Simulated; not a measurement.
# O3PbTi, a composed functional +U: a self-consistent calculation at fixed positions

Program: an electronic-structure code (development build), plane waves with its own PAW datasets. The cell is strained, with displaced atoms. It was generated, and needn't be a real material.

## Input

Lengths are in Å, energies in eV and positions fractional. Keys for the starting density, mixing and convergence are left out.

```yaml
crystal:
  lattice:
    - [3.98109276, -0.01612311, 0.01531541]
    - [-0.01612311, 4.00898488, -0.02301432]
    - [0.01622125, -0.02437553, 4.24996689]
  atoms:
    - { symbol: O, position: [0.5071835, 0.99464933, 0.61719958] }
    - { symbol: O, position: [0.00262563, 0.47309002, 0.6123843] }
    - { symbol: O, position: [0.51224835, 0.48839464, 0.11390659] }
    - { symbol: Pb, position: [0.00413861, 0.01035606, 0.01496295] }
    - { symbol: Ti, position: [0.48236997, 0.50459524, 0.54464993] }
kpoints:
  mp_grid: { grid: [5, 5, 4], shift: [0.0, 0.0, 0.0] }
magnetization:
  spin_polarized: true
scf:
  occupations: { method: tetrahedron }
hamiltonian:
  pseudopotentials: { kind: paw }
  xc: { exchange: r2scan, correlation: pbe }
  hubbard:
    projectors: all-electron-ortho-atomic
    sites: [{ species: Ti, l: d, u_eff: 5.76 }]
basis:
  ecutwfc: 500
```

## Result

- Free energy: -16129.1981 eV per cell, -3225.8396 eV per atom (its zero depends on the PAW datasets)
- Valence electrons: 44
- k-points at the start of the run: 51
- Spin: collinear, with every site's spin moment under 0.01 μB

Electrons near each atom are the smooth valence density's integral over a sphere (radii in Å: O 0.95, Pb 1.40, Ti 1.40). The spheres may overlap, only waves up to 11 Å⁻¹ are summed, and the values aren't ionic charges.

| Atom | Electrons |
|---|---|
| O 1 | 5.74 |
| O 2 | 5.75 |
| O 3 | 5.72 |
| Pb 4 | 11.75 |
| Ti 5 | 11.43 |

Eigenvalues of the Hubbard occupation matrices (spin up; spin down):

- Ti 5 3d: 0.12 0.15 0.15 0.27 0.28; 0.12 0.15 0.15 0.27 0.28

Long-wave Fourier components of the smooth valence density, as the integral over the cell of the density times exp(-iG·r), in electrons:

| h k l | d, Å | Re | Im |
|---|---|---|---|
| 0 0 1 | 4.250 | -2.64 | 4.96 |
| 0 1 0 | 4.009 | -4.16 | -1.43 |
| 1 0 0 | 3.981 | -4.16 | -0.64 |
| 0 1 -1 | 2.933 | 10.5 | -0.93 |
| 1 0 1 | 2.916 | 10.6 | 0.98 |
| 0 1 1 | 2.900 | 10.5 | 0.07 |
| 1 0 -1 | 2.894 | 9.87 | 0.44 |
| 1 -1 0 | 2.836 | 9.28 | 1.72 |
| 1 1 0 | 2.813 | 9.23 | -0.70 |
| 1 -1 1 | 2.374 | 7.33 | -8.14 |
| 1 1 -1 | 2.349 | 8.31 | 5.80 |
| 1 -1 -1 | 2.344 | 9.67 | 4.59 |
| 1 1 1 | 2.343 | 8.58 | -6.90 |
| 0 0 2 | 2.125 | 10.3 | -13.5 |

This state isn't known to be the ground state.
